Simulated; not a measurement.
# OB2Co3, a composed functional: a self-consistent calculation at fixed positions

Program: an electronic-structure code (development build), plane waves with its own PAW datasets. The cell is a known structure type with other elements put in, at an estimated volume. It was generated, and needn't be a real material.

## Input

Lengths are in Å, energies in eV and positions fractional. Keys for the starting density, mixing and convergence are left out.

```yaml
crystal:
  lattice:
    - [2.258301, 3.911489, 0.0]
    - [-2.258301, 3.911489, 0.0]
    - [0.0, 0.0, 2.728367]
  atoms:
    - { symbol: O, position: [0.0, 0.0, 0.0] }
    - { symbol: B, position: [0.3333, 0.3334, 0.0] }
    - { symbol: B, position: [0.6666, 0.6667, 0.0] }
    - { symbol: Co, position: [0.5, 0.5, 0.5] }
    - { symbol: Co, position: [0.5, 0.0, 0.5] }
    - { symbol: Co, position: [0.0, 0.5, 0.5] }
kpoints:
  mp_grid: { grid: [5, 5, 7], shift: [0.0, 0.0, 0.0] }
magnetization:
  spin_polarized: false
scf:
  occupations: { method: fermi_dirac }
  lower_state_search: "off"
hamiltonian:
  pseudopotentials: { kind: paw }
  xc: { exchange: r2scan, correlation: pbe }
total_charge: 2
basis:
  ecutwfc: 500
```

## Result

- Free energy: -16297.5851 eV per cell, -2716.2642 eV per atom (its zero depends on the PAW datasets)
- Energy extrapolated to zero smearing: -16297.4283 eV per cell
- Valence electrons: 61
- k-points at the start of the run: 36
- Spin: not polarised

Electrons near each atom are the smooth valence density's integral over a sphere (radii in Å: O 0.95, B 1.15, Co 1.39). The spheres may overlap, only waves up to 11 Å⁻¹ are summed, and the values aren't ionic charges.

| Atom | Electrons |
|---|---|
| O 1 | 5.13 |
| B 2 | 3.56 |
| B 3 | 3.56 |
| Co 4 | 17.70 |
| Co 5 | 17.70 |
| Co 6 | 17.70 |

Long-wave Fourier components of the smooth valence density, as its integral over the cell times exp(-iG·r), in electrons:

| h k l | d, Å | Re | Im |
|---|---|---|---|
| 0 1 0 | 3.912 | -10.9 | 0.00 |
| 1 0 0 | 3.912 | -10.9 | 0.00 |
| 1 1 0 | 3.912 | -10.9 | 0.00 |
| 0 0 1 | 2.728 | -29.3 | 0.00 |
| 1 -1 0 | 2.258 | -5.46 | 0.00 |
| 1 2 0 | 2.258 | -5.46 | 0.00 |
| 2 1 0 | 2.258 | -5.46 | 0.00 |
| 0 1 1 | 2.238 | 13.0 | 0.00 |
| 0 1 -1 | 2.238 | 13.0 | 0.00 |
| 1 0 1 | 2.238 | 13.0 | 0.00 |
| 1 0 -1 | 2.238 | 13.0 | 0.00 |
| 1 1 1 | 2.238 | 13.0 | 0.00 |
| 1 1 -1 | 2.238 | 13.0 | 0.00 |
| 0 2 0 | 1.956 | 30.4 | 0.00 |

This state isn't known to be the ground state.
